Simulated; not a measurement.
# Hg5Sr, a composed functional: a self-consistent calculation at fixed positions

Program: an electronic-structure code (development build), plane waves with its own PAW datasets. The cell is a known structure type with other elements put in, at an estimated volume. It was generated, and needn't be a real material.

## Input

Lengths are in Å, energies in eV and positions fractional. Keys for the starting density, mixing and convergence are left out.

```yaml
crystal:
  lattice:
    - [6.064751, 0.0, 0.0]
    - [-3.032376, 5.252231, 0.0]
    - [0.0, 0.0, 4.976234]
  atoms:
    - { symbol: Hg, position: [0.5, 0.0, 0.5] }
    - { symbol: Hg, position: [0.5, 0.5, 0.5] }
    - { symbol: Hg, position: [0.0, 0.5, 0.5] }
    - { symbol: Sr, position: [0.0, 0.0, 0.0] }
    - { symbol: Hg, position: [0.3333, 0.6667, 0.0] }
    - { symbol: Hg, position: [0.6666, 0.3333, 0.0] }
kpoints:
  mp_grid: { grid: [2, 2, 3], shift: [0, 0, 0] }
magnetization:
  spin_polarized: false
scf:
  occupations: { method: fermi_dirac }
hamiltonian:
  pseudopotentials: { kind: paw }
  xc:
    exchange: pbe
    correlation: pbe
    exx: { coeff: 0.411, omega: 0.147 }
basis:
  ecutwfc: 420
```

## Result

The hybrid ran on the mesh above. Its free energy and density were then corrected to a 4×4×4 mesh, by adding the change that a PBE run showed between the two meshes.

- Free energy: -72644.2866 eV per cell, -12107.3811 eV per atom (its zero depends on the PAW datasets)
- Valence electrons: 110
- k-points at the start of the run: 6
- Spin: not polarised

Electrons near each atom are the smooth valence density's integral over a sphere (radii in Å: Hg 1.40, Sr 1.40). The spheres may overlap, only waves up to 11 Å⁻¹ are summed, and the values aren't ionic charges.

| Atom | Electrons |
|---|---|
| Hg 1 | 18.57 |
| Hg 2 | 18.57 |
| Hg 3 | 18.57 |
| Sr 4 | 7.92 |
| Hg 5 | 18.56 |
| Hg 6 | 18.56 |

Long-wave Fourier components of the smooth valence density, as its integral over the cell times exp(-iG·r), in electrons:

| h k l | d, Å | Re | Im |
|---|---|---|---|
| 0 1 0 | 5.252 | -26.6 | 0.00 |
| 1 -1 0 | 5.252 | -26.6 | -0.01 |
| 1 0 0 | 5.252 | -26.6 | -0.01 |
| 0 0 1 | 4.976 | -9.72 | 0.00 |
| 0 1 1 | 3.612 | 5.50 | 0.00 |
| 0 1 -1 | 3.612 | 5.50 | 0.00 |
| 1 -1 1 | 3.612 | 5.49 | 0.00 |
| 1 -1 -1 | 3.612 | 5.49 | 0.00 |
| 1 0 1 | 3.612 | 5.49 | 0.00 |
| 1 0 -1 | 3.612 | 5.49 | 0.00 |
| 1 1 0 | 3.032 | 17.2 | 0.01 |
| 1 -2 0 | 3.032 | 17.2 | 0.01 |
| 2 -1 0 | 3.032 | 17.2 | 0.02 |
| 0 2 0 | 2.626 | 25.9 | 0.00 |

This state isn't known to be the ground state.
